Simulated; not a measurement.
# InPd2Yb, PBE: a self-consistent calculation at fixed positions

Program: an electronic-structure code (development build), plane waves with its own PAW datasets. The cell is a known structure type with other elements put in, at an estimated volume. It was generated, and needn't be a real material.

## Input

Lengths are in Å, energies in eV and positions fractional. Keys for the starting density, mixing and convergence are left out.

```yaml
crystal:
  lattice:
    - [0.0, 3.28540299, 3.28540299]
    - [3.28540299, 0.0, 3.28540299]
    - [3.28540299, 3.28540299, 0.0]
  atoms:
    - { symbol: In, position: [0.0, 0.0, 0.0], spin: 0.6 }
    - { symbol: Pd, position: [0.25, 0.25, 0.25], spin: 0.11 }
    - { symbol: Pd, position: [0.75, 0.75, 0.75], spin: 0.07 }
    - { symbol: Yb, position: [0.5, 0.5, 0.5], spin: -0.32 }
kpoints:
  mp_grid: { grid: [5, 5, 5], shift: [0.0, 0.0, 0.0] }
magnetization:
  spin_polarized: true
scf:
  occupations: { method: fermi_dirac }
hamiltonian:
  pseudopotentials: { kind: paw }
  xc: pbe
basis:
  ecutwfc: 420
```

## Result

- Free energy: -33341.2039 eV per cell, -8335.3010 eV per atom (its zero depends on the PAW datasets)
- Energy extrapolated to zero smearing: -33341.1101 eV per cell
- Valence electrons: 73
- k-points at the start of the run: 10
- Spin: collinear
- Total spin moment of the cell: about -0.1 μB

Electrons near each atom are the smooth valence density's integral over a sphere (radii in Å: In 1.40, Pd 1.40, Yb 1.40). The spheres may overlap, only waves up to 11 Å⁻¹ are summed, and the values aren't ionic charges. The spin moments are the program's own, from other spheres that don't overlap.

| Atom | Electrons | Spin moment, μB |
|---|---|---|
| In 1 | 11.64 | 0.00 |
| Pd 2 | 17.39 | 0.00 |
| Pd 3 | 17.39 | 0.00 |
| Yb 4 | 22.28 | -0.07 |

Long-wave Fourier components of the smooth valence density, as its integral over the cell times exp(-iG·r), in electrons:

| h k l | d, Å | Re | Im |
|---|---|---|---|
| 0 0 1 | 3.794 | -9.51 | 0.00 |
| 0 1 0 | 3.794 | -9.51 | 0.00 |
| 1 0 0 | 3.794 | -9.51 | 0.00 |
| 1 1 1 | 3.794 | -9.51 | 0.00 |
| 0 1 1 | 3.285 | 0.47 | 0.00 |
| 1 0 1 | 3.285 | 0.47 | 0.00 |
| 1 1 0 | 3.285 | 0.47 | 0.00 |
| 0 1 -1 | 2.323 | 37.5 | 0.00 |
| 1 0 -1 | 2.323 | 37.5 | 0.00 |
| 1 1 2 | 2.323 | 37.5 | 0.00 |
| 1 2 1 | 2.323 | 37.5 | 0.00 |
| 1 -1 0 | 2.323 | 37.5 | 0.00 |
| 2 1 1 | 2.323 | 37.5 | 0.00 |
| 0 1 2 | 1.981 | -7.09 | 0.00 |

This state isn't known to be the ground state.
